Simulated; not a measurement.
# MnCu2, a composed functional: a self-consistent calculation at fixed positions

Program: an electronic-structure code (development build), plane waves with its own PAW datasets. The cell is a known structure type with other elements put in, at an estimated volume. It was generated, and needn't be a real material.

## Input

Lengths are in Å, energies in eV and positions fractional. Keys for the starting density, mixing and convergence are left out.

```yaml
crystal:
  lattice:
    - [3.47804, 0.0, 0.0]
    - [-1.73902, 3.012072, 0.0]
    - [0.0, 0.0, 3.512739]
  atoms:
    - { symbol: Mn, position: [0.0, 0.0, 0.0] }
    - { symbol: Cu, position: [0.33333, 0.66667, 0.5] }
    - { symbol: Cu, position: [0.66666, 0.33333, 0.5] }
kpoints:
  mp_grid: { grid: [6, 6, 5], shift: [0.0, 0.0, 0.5] }
magnetization:
  spin_polarized: false
scf:
  occupations: { method: fermi_dirac, width: 0.012 }
  lower_state_search: "off"
hamiltonian:
  pseudopotentials: { kind: paw }
  xc: { exchange: r2scan, correlation: pbe }
basis:
  ecutwfc: 500
```

## Result

- Free energy: -17159.6883 eV per cell, -5719.8961 eV per atom (its zero depends on the PAW datasets)
- Energy extrapolated to zero smearing: -17159.6877 eV per cell
- Valence electrons: 53
- k-points at the start of the run: 21
- Spin: not polarised

Electrons near each atom are the smooth valence density's integral over a sphere (radii in Å: Mn 1.40, Cu 1.40). The spheres may overlap, only waves up to 11 Å⁻¹ are summed, and the values aren't ionic charges.

| Atom | Electrons |
|---|---|
| Mn 1 | 14.24 |
| Cu 2 | 19.87 |
| Cu 3 | 19.87 |

Long-wave Fourier components of the smooth valence density, as its integral over the cell times exp(-iG·r), in electrons:

| h k l | d, Å | Re | Im |
|---|---|---|---|
| 0 0 1 | 3.513 | -19.8 | 0.00 |
| 0 1 0 | 3.012 | -4.21 | 0.00 |
| 1 0 0 | 3.012 | -4.21 | 0.00 |
| 1 -1 0 | 3.012 | -4.21 | 0.00 |
| 0 1 1 | 2.287 | 21.0 | 0.00 |
| 0 1 -1 | 2.287 | 21.0 | 0.00 |
| 1 0 1 | 2.287 | 21.0 | 0.00 |
| 1 0 -1 | 2.287 | 21.0 | 0.00 |
| 1 -1 1 | 2.287 | 21.0 | 0.00 |
| 1 -1 -1 | 2.287 | 21.0 | 0.00 |
| 0 0 2 | 1.756 | 26.9 | 0.00 |
| 2 -1 0 | 1.739 | 26.5 | 0.00 |
| 1 1 0 | 1.739 | 26.5 | 0.00 |
| 1 -2 0 | 1.739 | 26.5 | 0.00 |

This state isn't known to be the ground state.
